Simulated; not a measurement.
# Mo2Te2Ni2, a composed functional: a self-consistent calculation at fixed positions

Program: an electronic-structure code (development build), plane waves with its own PAW datasets. The cell is a known structure type with other elements put in, at an estimated volume. It was generated, and needn't be a real material.

## Input

Lengths are in Å, energies in eV and positions fractional. Keys for the starting density, mixing and convergence are left out.

```yaml
crystal:
  lattice:
    - [5.282027, 0.0, 0.0]
    - [0.0, 5.089411, 0.0]
    - [0.0, 0.0, 8.908686]
  atoms:
    - { symbol: Mo, position: [0.0, 0.0, 0.5498] }
    - { symbol: Mo, position: [0.5, 0.5, 0.4502] }
    - { symbol: Te, position: [0.0, 0.0, 0.0127] }
    - { symbol: Te, position: [0.5, 0.5, 0.9873] }
    - { symbol: Ni, position: [0.0, 0.5, 0.2725] }
    - { symbol: Ni, position: [0.5, 0.0, 0.7275] }
kpoints:
  mp_grid: { grid: [4, 4, 2], shift: [0.5, 0.0, 0.5] }
magnetization:
  spin_polarized: false
scf:
  occupations: { method: gaussian, width: 0.0124 }
  lower_state_search: "off"
hamiltonian:
  pseudopotentials: { kind: paw }
  xc: { exchange: slater, correlation: pbe }
basis:
  ecutwfc: 420
```

## Result

- Free energy: -34590.3649 eV per cell, -5765.0608 eV per atom (its zero depends on the PAW datasets)
- Energy extrapolated to zero smearing: -34590.3640 eV per cell
- Valence electrons: 96
- k-points at the start of the run: 6
- Spin: not polarised

Electrons near each atom are the smooth valence density's integral over a sphere (radii in Å: Mo 1.40, Te 1.40, Ni 1.38). The spheres may overlap, only waves up to 11 Å⁻¹ are summed, and the values aren't ionic charges.

| Atom | Electrons |
|---|---|
| Mo 1 | 11.84 |
| Mo 2 | 11.84 |
| Te 3 | 13.71 |
| Te 4 | 13.71 |
| Ni 5 | 16.83 |
| Ni 6 | 16.83 |

Long-wave Fourier components of the smooth valence density, as its integral over the cell times exp(-iG·r), in electrons:

| h k l | d, Å | Re | Im |
|---|---|---|---|
| 0 0 1 | 8.909 | 0.20 | 0.00 |
| 1 0 1 | 4.543 | 0.00 | -26.6 |
| 1 0 -1 | 4.543 | 0.00 | 26.6 |
| 0 0 2 | 4.454 | 10.6 | 0.00 |
| 0 1 1 | 4.419 | 0.00 | 35.1 |
| 0 1 -1 | 4.419 | 0.00 | -35.1 |
| 1 1 0 | 3.665 | 10.1 | 0.00 |
| 1 -1 0 | 3.665 | 10.1 | 0.00 |
| 1 0 2 | 3.405 | 0.00 | -4.99 |
| 1 0 -2 | 3.405 | 0.00 | 4.99 |
| 1 1 1 | 3.389 | 8.46 | 0.00 |
| 1 1 -1 | 3.389 | 8.46 | 0.00 |
| 1 -1 1 | 3.389 | 8.46 | 0.00 |
| 1 -1 -1 | 3.389 | 8.46 | 0.00 |

This state isn't known to be the ground state.
